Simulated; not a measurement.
# Sm2S2Rb2, PBE: a self-consistent calculation at fixed positions

Program: an electronic-structure code (development build), plane waves with its own PAW datasets. The cell is a known structure type with other elements put in, then strained and with its atoms displaced. It was generated, and needn't be a real material.

## Input

Lengths are in Å, energies in eV and positions fractional. Keys for the starting density, mixing and convergence are left out.

```yaml
crystal:
  lattice:
    - [4.791933, -0.001011, 0.000647]
    - [-0.001011, 4.79106, -0.003451]
    - [0.001062, -0.005659, 7.855322]
  atoms:
    - { symbol: Sm, position: [0.969573, 0.966573, 0.003778] }
    - { symbol: Sm, position: [0.477948, 0.471355, 0.014544] }
    - { symbol: S, position: [0.024497, 0.495604, 0.166407] }
    - { symbol: S, position: [0.516222, 0.070819, 0.858107] }
    - { symbol: Rb, position: [0.012204, 0.531646, 0.662067] }
    - { symbol: Rb, position: [0.476097, 0.978947, 0.354292] }
kpoints:
  mp_grid: { grid: [4, 4, 3], shift: [0.0, 0.0, 0.0] }
magnetization:
  spin_polarized: false
scf:
  occupations: { method: fermi_dirac }
  lower_state_search: "off"
hamiltonian:
  pseudopotentials: { kind: paw }
  xc: pbe
basis:
  ecutwfc: 420
```

## Result

- Free energy: -24822.7875 eV per cell, -4137.1312 eV per atom (its zero depends on the PAW datasets)
- Energy extrapolated to zero smearing: -24822.0830 eV per cell
- Valence electrons: 62
- k-points at the start of the run: 26
- Spin: not polarised

Electrons near each atom are the smooth valence density's integral over a sphere (radii in Å: Sm 1.40, S 1.32, Rb 1.40). The spheres may overlap, only waves up to 11 Å⁻¹ are summed, and the values aren't ionic charges.

| Atom | Electrons |
|---|---|
| Sm 1 | 14.01 |
| Sm 2 | 14.18 |
| S 3 | 5.51 |
| S 4 | 5.64 |
| Rb 5 | 7.49 |
| Rb 6 | 7.48 |

Long-wave Fourier components of the smooth valence density, as its integral over the cell times exp(-iG·r), in electrons:

| h k l | d, Å | Re | Im |
|---|---|---|---|
| 0 0 1 | 7.855 | 26.0 | -1.68 |
| 1 0 0 | 4.792 | -0.11 | -1.02 |
| 0 1 0 | 4.791 | -0.45 | 0.33 |
| 0 1 -1 | 4.093 | -1.04 | 0.31 |
| 1 0 1 | 4.091 | -1.39 | 4.76 |
| 1 0 -1 | 4.090 | 1.09 | -2.21 |
| 0 1 1 | 4.088 | 0.48 | -4.04 |
| 0 0 2 | 3.928 | 15.1 | -1.70 |
| 1 -1 0 | 3.389 | 3.55 | -1.77 |
| 1 1 0 | 3.387 | 2.94 | 9.00 |
| 1 -1 1 | 3.113 | 21.4 | -1.49 |
| 1 1 -1 | 3.111 | 21.1 | 8.32 |
| 1 -1 -1 | 3.110 | 18.2 | 0.32 |
| 1 1 1 | 3.110 | 16.1 | 7.02 |

This state isn't known to be the ground state.
